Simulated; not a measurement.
# Si2Rh2La, a composed functional: a self-consistent calculation at fixed positions

Program: an electronic-structure code (development build), plane waves with its own PAW datasets. The cell is a known structure type with other elements put in, at an estimated volume. It was generated, and needn't be a real material.

## Input

Lengths are in Å, energies in eV and positions fractional. Keys for the starting density, mixing and convergence are left out.

```yaml
crystal:
  lattice:
    - [0.0, 4.225766, 0.0]
    - [4.225766, 0.0, 0.0]
    - [2.112883, 2.112883, -4.843796]
  atoms:
    - { symbol: Si, position: [0.375, 0.375, 0.25] }
    - { symbol: Si, position: [0.625, 0.625, 0.75] }
    - { symbol: Rh, position: [0.75, 0.25, 0.5] }
    - { symbol: Rh, position: [0.25, 0.75, 0.5] }
    - { symbol: La, position: [0.0, 0.0, 0.0] }
kpoints:
  mp_grid: { grid: [5, 5, 4], shift: [0.0, 0.0, 0.0] }
magnetization:
  spin_polarized: false
scf:
  occupations: { method: fermi_dirac, width: 0.02 }
  lower_state_search: "off"
hamiltonian:
  pseudopotentials: { kind: paw }
  xc:
    exchange: { pbe: { weight: 1.0, kappa: 1.164, mu: 0.2101 } }
    correlation: pbe
basis:
  ecutwfc: 420
```

## Result

- Free energy: -20323.9100 eV per cell, -4064.7820 eV per atom (its zero depends on the PAW datasets)
- Energy extrapolated to zero smearing: -20323.9065 eV per cell
- Valence electrons: 53
- k-points at the start of the run: 33
- Spin: not polarised

Electrons near each atom are the smooth valence density's integral over a sphere (radii in Å: Si 1.40, Rh 1.40, La 1.40). The spheres may overlap, only waves up to 11 Å⁻¹ are summed, and the values aren't ionic charges.

| Atom | Electrons |
|---|---|
| Si 1 | 3.78 |
| Si 2 | 3.78 |
| Rh 3 | 16.48 |
| Rh 4 | 16.48 |
| La 5 | 8.28 |

Long-wave Fourier components of the smooth valence density, as its integral over the cell times exp(-iG·r), in electrons:

| h k l | d, Å | Re | Im |
|---|---|---|---|
| 0 0 1 | 4.844 | -20.9 | 0.00 |
| 0 1 0 | 3.873 | 3.12 | 0.00 |
| 0 1 1 | 3.873 | 3.12 | 0.00 |
| 1 0 0 | 3.873 | 3.12 | 0.00 |
| 1 0 1 | 3.873 | 3.12 | 0.00 |
| 1 1 1 | 2.988 | -15.3 | 0.00 |
| 1 -1 0 | 2.988 | -15.3 | 0.00 |
| 0 1 2 | 2.566 | 3.77 | 0.00 |
| 0 1 -1 | 2.566 | 3.77 | 0.00 |
| 1 0 2 | 2.566 | 3.77 | 0.00 |
| 1 0 -1 | 2.566 | 3.77 | 0.00 |
| 1 1 0 | 2.543 | 21.1 | 0.00 |
| 1 1 2 | 2.543 | 21.1 | 0.00 |
| 1 -1 1 | 2.543 | 21.1 | 0.00 |

This state isn't known to be the ground state.
